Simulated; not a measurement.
# InSiTe3, PBE: a self-consistent calculation at fixed positions

Program: an electronic-structure code (development build), plane waves with its own PAW datasets. The cell is strained, with displaced atoms. It was generated, and needn't be a real material.

## Input

Lengths are in Å, energies in eV and positions fractional. Keys for the starting density, mixing and convergence are left out.

```yaml
crystal:
  lattice:
    - [3.557612, 6.145395, 0.042003]
    - [-3.351456, 6.026371, -0.027214]
    - [0.069797, 0.00861, 7.195144]
  atoms:
    - { symbol: In, position: [0.332869, 0.32515, 0.492725] }
    - { symbol: Si, position: [0.011537, 0.995458, 0.344852] }
    - { symbol: Te, position: [0.993775, 0.704321, 0.224073] }
    - { symbol: Te, position: [0.363933, 0.967271, 0.240286] }
    - { symbol: Te, position: [0.668092, 0.340234, 0.235253] }
kpoints:
  mp_grid: { grid: [3, 3, 3], shift: [0.5, 0.0, 0.5] }
magnetization:
  spin_polarized: false
scf:
  occupations: { method: fermi_dirac, width: 0.07 }
  lower_state_search: "off"
hamiltonian:
  pseudopotentials: { kind: paw }
  xc: pbe
basis:
  ecutwfc: 420
```

## Result

- Free energy: -27171.7472 eV per cell, -5434.3494 eV per atom (its zero depends on the PAW datasets)
- Energy extrapolated to zero smearing: -27171.7063 eV per cell
- Valence electrons: 65
- k-points at the start of the run: 14
- Spin: not polarised

Electrons near each atom are the smooth valence density's integral over a sphere (radii in Å: In 1.40, Si 1.40, Te 1.40). The spheres may overlap, only waves up to 11 Å⁻¹ are summed, and the values aren't ionic charges.

| Atom | Electrons |
|---|---|
| In 1 | 11.31 |
| Si 2 | 3.47 |
| Te 3 | 14.21 |
| Te 4 | 14.06 |
| Te 5 | 14.05 |

Long-wave Fourier components of the smooth valence density, as the integral over the cell of the density times exp(-iG·r), in electrons:

| h k l | d, Å | Re | Im |
|---|---|---|---|
| 0 0 1 | 7.194 | -8.74 | -46.0 |
| 1 0 0 | 6.095 | -4.73 | -7.66 |
| 1 1 0 | 6.083 | -0.59 | 9.40 |
| 0 1 0 | 5.919 | -0.05 | -5.30 |
| 1 0 1 | 4.693 | 6.16 | 9.55 |
| 1 1 1 | 4.649 | 4.86 | -11.1 |
| 1 1 -1 | 4.641 | 3.94 | -3.07 |
| 1 0 -1 | 4.609 | 3.36 | 8.88 |
| 0 1 -1 | 4.607 | -0.60 | 13.6 |
| 0 1 1 | 4.536 | 6.40 | 6.10 |
| 0 0 2 | 3.597 | -23.6 | -4.36 |
| 2 1 0 | 3.550 | -2.10 | 30.0 |
| 1 -1 0 | 3.453 | -5.97 | -26.3 |
| 1 2 0 | 3.446 | -7.99 | -23.7 |

This state isn't known to be the ground state.
